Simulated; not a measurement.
# C4O8Rb4, PBE: a self-consistent calculation at fixed positions

Program: an electronic-structure code (development build), plane waves with its own PAW datasets. The cell is strained, with displaced atoms. It was generated, and needn't be a real material.

## Input

Lengths are in Å, energies in eV and positions fractional. Keys for the starting density, mixing and convergence are left out.

```yaml
crystal:
  lattice:
    - [11.300717, 0.204351, -0.590318]
    - [0.113957, 6.365996, -0.12137]
    - [-0.189422, -0.069838, 3.700277]
  atoms:
    - { symbol: C, position: [0.437706, 0.061173, 0.997957] }
    - { symbol: C, position: [0.559684, 0.934955, 0.995896] }
    - { symbol: C, position: [0.939682, 0.437101, 0.007298] }
    - { symbol: C, position: [0.061947, 0.565354, 0.994021] }
    - { symbol: O, position: [0.452227, 0.2645, 0.999584] }
    - { symbol: O, position: [0.550127, 0.743652, 0.002873] }
    - { symbol: O, position: [0.953492, 0.235577, 0.003732] }
    - { symbol: O, position: [0.049121, 0.755472, 0.995875] }
    - { symbol: O, position: [0.349927, 0.975585, 0.98917] }
    - { symbol: O, position: [0.646752, 0.029739, 0.003195] }
    - { symbol: O, position: [0.847218, 0.531745, 0.000947] }
    - { symbol: O, position: [0.149347, 0.469641, 0.009224] }
    - { symbol: Rb, position: [0.343098, 0.591203, 0.50221] }
    - { symbol: Rb, position: [0.655617, 0.405225, 0.49799] }
    - { symbol: Rb, position: [0.849467, 0.913339, 0.49768] }
    - { symbol: Rb, position: [0.152534, 0.091941, 0.501914] }
kpoints:
  mp_grid: { grid: [2, 3, 5], shift: [0.5, 0.0, 0.5] }
magnetization:
  spin_polarized: false
scf:
  occupations: { method: fermi_dirac }
  lower_state_search: "off"
hamiltonian:
  pseudopotentials: { kind: paw }
  xc: pbe
basis:
  ecutwfc: 420
```

## Result

- Free energy: -18615.7190 eV per cell, -1163.4824 eV per atom (its zero depends on the PAW datasets)
- Energy extrapolated to zero smearing: -18615.7190 eV per cell
- Valence electrons: 100
- k-points at the start of the run: 15
- Spin: not polarised

Electrons near each atom are the smooth valence density's integral over a sphere (radii in Å: C 1.06, O 0.95, Rb 1.40). The spheres may overlap, only waves up to 11 Å⁻¹ are summed, and the values aren't ionic charges.

| Atom | Electrons |
|---|---|
| C 1 | 5.94 |
| C 2 | 6.15 |
| C 3 | 5.75 |
| C 4 | 6.32 |
| O 5 | 5.88 |
| O 6 | 6.01 |
| O 7 | 5.91 |
| O 8 | 6.04 |
| O 9 | 6.15 |
| O 10 | 6.11 |
| O 11 | 6.07 |
| O 12 | 6.18 |
| Rb 13 | 7.46 |
| Rb 14 | 7.46 |
| Rb 15 | 7.46 |
| Rb 16 | 7.47 |

Long-wave Fourier components of the smooth valence density, as the integral over the cell of the density times exp(-iG·r), in electrons:

| h k l | d, Å | Re | Im |
|---|---|---|---|
| 1 0 0 | 11.251 | 0.25 | -0.18 |
| 0 1 0 | 6.360 | 0.21 | -0.36 |
| 2 0 0 | 5.625 | 11.2 | -0.40 |
| 1 1 0 | 5.617 | -9.36 | 0.29 |
| 1 -1 0 | 5.460 | -9.38 | 0.01 |
| 2 1 0 | 4.285 | 0.24 | 0.23 |
| 2 -1 0 | 4.146 | 1.26 | 0.27 |
| 3 0 0 | 3.750 | 0.24 | 0.20 |
| 0 0 1 | 3.684 | 30.0 | -0.07 |
| 1 0 -1 | 3.612 | -0.92 | 0.36 |
| 1 0 1 | 3.400 | 0.17 | -0.36 |
| 3 1 0 | 3.278 | -0.73 | 0.80 |
| 0 1 -1 | 3.237 | 0.24 | -0.38 |
| 2 0 -1 | 3.237 | 23.3 | -0.41 |

This state isn't known to be the ground state.
